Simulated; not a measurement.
# SbO5, CAM-B3LYP: a self-consistent calculation at fixed positions

Program: an electronic-structure code (development build), plane waves with its own PAW datasets. The system is an isolated atom, molecule or cluster in a periodic box.

## Input

Lengths are in Å, energies in eV and positions fractional. Keys for the starting density, mixing and convergence are left out.

```yaml
crystal:
  lattice:
    - [14.567327, 0.0, 0.0]
    - [0.0, 14.567327, 0.0]
    - [0.0, 0.0, 14.567327]
  atoms:
    - { symbol: Sb, position: [0.5, 0.5, 0.5] }
    - { symbol: O, position: [0.626575307, 0.5, 0.5] }
    - { symbol: O, position: [0.436712346, 0.609617431, 0.5] }
    - { symbol: O, position: [0.436712346, 0.390382569, 0.5] }
    - { symbol: O, position: [0.5, 0.5, 0.626575307] }
    - { symbol: O, position: [0.5, 0.5, 0.373424693] }
kpoints:
  mp_grid: { grid: [1, 1, 1], shift: [0, 0, 0] }
magnetization:
  spin_polarized: false
scf:
  occupations: { method: gaussian, width: 0.0908 }
hamiltonian:
  pseudopotentials: { kind: paw }
  xc: cam_b3lyp
total_charge: 1
basis:
  ecutwfc: 420
```

## Result

- Free energy: -9314.7125 eV per cell, -1552.4521 eV per atom (its zero depends on the PAW datasets)
- Valence electrons: 44
- k-points at the start of the run: 1
- Spin: not polarised

Electrons near each atom are the smooth valence density's integral over a sphere (radii in Å: Sb 1.40, O 0.95). The spheres may overlap, only waves up to 11 Å⁻¹ are summed, and the values aren't ionic charges.

| Atom | Electrons |
|---|---|
| Sb 1 | 14.70 |
| O 2 | 5.34 |
| O 3 | 5.34 |
| O 4 | 5.34 |
| O 5 | 5.34 |
| O 6 | 5.34 |

Long-wave Fourier components of the smooth valence density, as its integral over the cell times exp(-iG·r), in electrons:

| h k l | d, Å | Re | Im |
|---|---|---|---|
| 0 0 1 | 14.567 | -39.7 | 0.00 |
| 0 1 0 | 14.567 | -40.5 | 0.00 |
| 1 0 0 | 14.567 | -40.5 | -0.35 |
| 0 1 1 | 10.301 | 36.3 | 0.00 |
| 0 1 -1 | 10.301 | 36.3 | 0.00 |
| 1 0 1 | 10.301 | 36.3 | 0.35 |
| 1 0 -1 | 10.301 | 36.3 | 0.35 |
| 1 1 0 | 10.301 | 37.3 | -0.67 |
| 1 -1 0 | 10.301 | 37.3 | -0.67 |
| 1 1 1 | 8.411 | -33.2 | 0.66 |
| 1 1 -1 | 8.411 | -33.2 | 0.66 |
| 1 -1 1 | 8.411 | -33.2 | 0.66 |
| 1 -1 -1 | 8.411 | -33.2 | 0.66 |
| 0 0 2 | 7.284 | 29.5 | 0.00 |

This state isn't known to be the ground state.
